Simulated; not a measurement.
# La2Sb2As2, a composed functional: a self-consistent calculation at fixed positions

Program: an electronic-structure code (development build), plane waves with its own PAW datasets. The cell is a known structure type with other elements put in, then strained and with its atoms displaced. It was generated, and needn't be a real material.

## Input

Lengths are in Å, energies in eV and positions fractional. Keys for the starting density, mixing and convergence are left out.

```yaml
crystal:
  lattice:
    - [4.316773, -0.02946, 0.057555]
    - [-0.02946, 4.278583, -0.022378]
    - [0.117313, -0.045614, 9.009381]
  atoms:
    - { symbol: La, position: [0.030037, 0.481435, 0.317848] }
    - { symbol: La, position: [0.53859, 0.003832, 0.725076] }
    - { symbol: Sb, position: [0.939044, 0.936535, 0.980019] }
    - { symbol: Sb, position: [0.424942, 0.466354, 0.958576] }
    - { symbol: As, position: [0.025587, 0.537929, 0.672425] }
    - { symbol: As, position: [0.475913, 0.036853, 0.369266] }
kpoints:
  mp_grid: { grid: [3, 3, 1], shift: [0, 0, 0] }
magnetization:
  spin_polarized: false
scf:
  occupations: { method: fermi_dirac }
hamiltonian:
  pseudopotentials: { kind: paw }
  xc: { preset: r2scan0, exx: 0.324 }
basis:
  ecutwfc: 500
```

## Result

The hybrid ran on the mesh above. Its free energy and density were then corrected to a 4×4×2 mesh, by adding the change that an r2SCAN run showed between the two meshes.

- Free energy: -35259.1427 eV per cell, -5876.5238 eV per atom (its zero depends on the PAW datasets)
- Valence electrons: 82
- k-points at the start of the run: 5
- Spin: not polarised

Electrons near each atom are the smooth valence density's integral over a sphere (radii in Å: La 1.40, Sb 1.40, As 1.40). The spheres may overlap, only waves up to 11 Å⁻¹ are summed, and the values aren't ionic charges.

| Atom | Electrons |
|---|---|
| La 1 | 8.10 |
| La 2 | 8.30 |
| Sb 3 | 13.15 |
| Sb 4 | 13.18 |
| As 5 | 14.06 |
| As 6 | 14.13 |

Long-wave Fourier components of the smooth valence density, as its integral over the cell times exp(-iG·r), in electrons:

| h k l | d, Å | Re | Im |
|---|---|---|---|
| 0 0 1 | 9.007 | 5.41 | 8.25 |
| 0 0 2 | 4.503 | 2.46 | 13.7 |
| 1 0 0 | 4.315 | 0.25 | -4.39 |
| 0 1 0 | 4.278 | -0.29 | 1.16 |
| 1 0 1 | 3.932 | 0.39 | 8.53 |
| 0 1 -1 | 3.879 | 3.47 | 11.9 |
| 1 0 -1 | 3.853 | 2.98 | -5.34 |
| 0 1 1 | 3.849 | -6.10 | -6.35 |
| 1 0 2 | 3.157 | -0.42 | -16.2 |
| 0 1 -2 | 3.117 | -0.87 | -10.6 |
| 0 1 2 | 3.086 | 8.91 | 12.6 |
| 1 0 -2 | 3.076 | -4.82 | 16.5 |
| 1 -1 0 | 3.059 | -9.53 | -0.35 |
| 1 1 0 | 3.018 | -13.8 | 18.0 |

This state isn't known to be the ground state.
